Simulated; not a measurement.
# Cs2BiNaCl6, PBE: a self-consistent calculation at fixed positions

Program: an electronic-structure code (development build), plane waves with its own PAW datasets. The cell is a crystal's, with a point defect. It was generated, and needn't be a real material.

## Input

Lengths are in Å, energies in eV and positions fractional. Keys for the starting density, mixing and convergence are left out.

```yaml
crystal:
  lattice:
    - [0.061569, 5.391266, 5.681036]
    - [5.409066, 0.129451, 5.613155]
    - [5.566603, 5.48092, -0.028086]
  atoms:
    - { symbol: Cs, position: [0.003573, 0.992283, 0.998345] }
    - { symbol: Bi, position: [0.50966, 0.489885, 0.507059] }
    - { symbol: Na, position: [0.240521, 0.252698, 0.24917] }
    - { symbol: Cs, position: [0.752927, 0.752314, 0.744446] }
    - { symbol: Cl, position: [0.746861, 0.26088, 0.241043] }
    - { symbol: Cl, position: [0.256642, 0.75302, 0.247215] }
    - { symbol: Cl, position: [0.242744, 0.756127, 0.750989] }
    - { symbol: Cl, position: [0.747222, 0.257834, 0.741501] }
    - { symbol: Cl, position: [0.258011, 0.250586, 0.747867] }
    - { symbol: Cl, position: [0.7483, 0.746969, 0.253004] }
kpoints:
  mp_grid: { grid: [3, 3, 3], shift: [0.0, 0.5, 0.0] }
magnetization:
  spin_polarized: false
scf:
  occupations: { method: fermi_dirac }
  lower_state_search: "off"
hamiltonian:
  pseudopotentials: { kind: paw }
  xc: pbe
basis:
  ecutwfc: 420
```

## Result

- Free energy: -31713.4778 eV per cell, -3171.3478 eV per atom (its zero depends on the PAW datasets)
- Energy extrapolated to zero smearing: -31713.4778 eV per cell
- Valence electrons: 84
- k-points at the start of the run: 14
- Spin: not polarised

Electrons near each atom are the smooth valence density's integral over a sphere (radii in Å: Cs 1.40, Bi 1.40, Na 1.40, Cl 1.28). The spheres may overlap, only waves up to 11 Å⁻¹ are summed, and the values aren't ionic charges.

| Atom | Electrons |
|---|---|
| Cs 1 | 6.93 |
| Bi 2 | 12.60 |
| Na 3 | 8.00 |
| Cs 4 | 6.67 |
| Cl 5 | 6.24 |
| Cl 6 | 6.26 |
| Cl 7 | 6.26 |
| Cl 8 | 6.28 |
| Cl 9 | 6.21 |
| Cl 10 | 6.22 |

Long-wave Fourier components of the smooth valence density, as the integral over the cell of the density times exp(-iG·r), in electrons:

| h k l | d, Å | Re | Im |
|---|---|---|---|
| 0 0 1 | 6.450 | -5.84 | -0.60 |
| 1 1 1 | 6.409 | -6.67 | 1.89 |
| 1 0 0 | 6.303 | -5.57 | -0.65 |
| 0 1 0 | 6.203 | -6.12 | -1.63 |
| 1 1 0 | 5.660 | 16.1 | -0.58 |
| 0 1 1 | 5.453 | 15.8 | 0.95 |
| 1 0 1 | 5.368 | 15.6 | -1.75 |
| 1 0 -1 | 3.962 | 16.7 | -0.53 |
| 2 1 1 | 3.910 | 16.5 | 0.68 |
| 1 1 2 | 3.905 | 16.5 | -0.75 |
| 1 2 1 | 3.893 | 16.5 | 0.88 |
| 0 1 -1 | 3.880 | 16.4 | 0.66 |
| 1 -1 0 | 3.750 | 16.0 | -2.19 |
| 1 1 -1 | 3.407 | -3.53 | -3.50 |

This state isn't known to be the ground state.
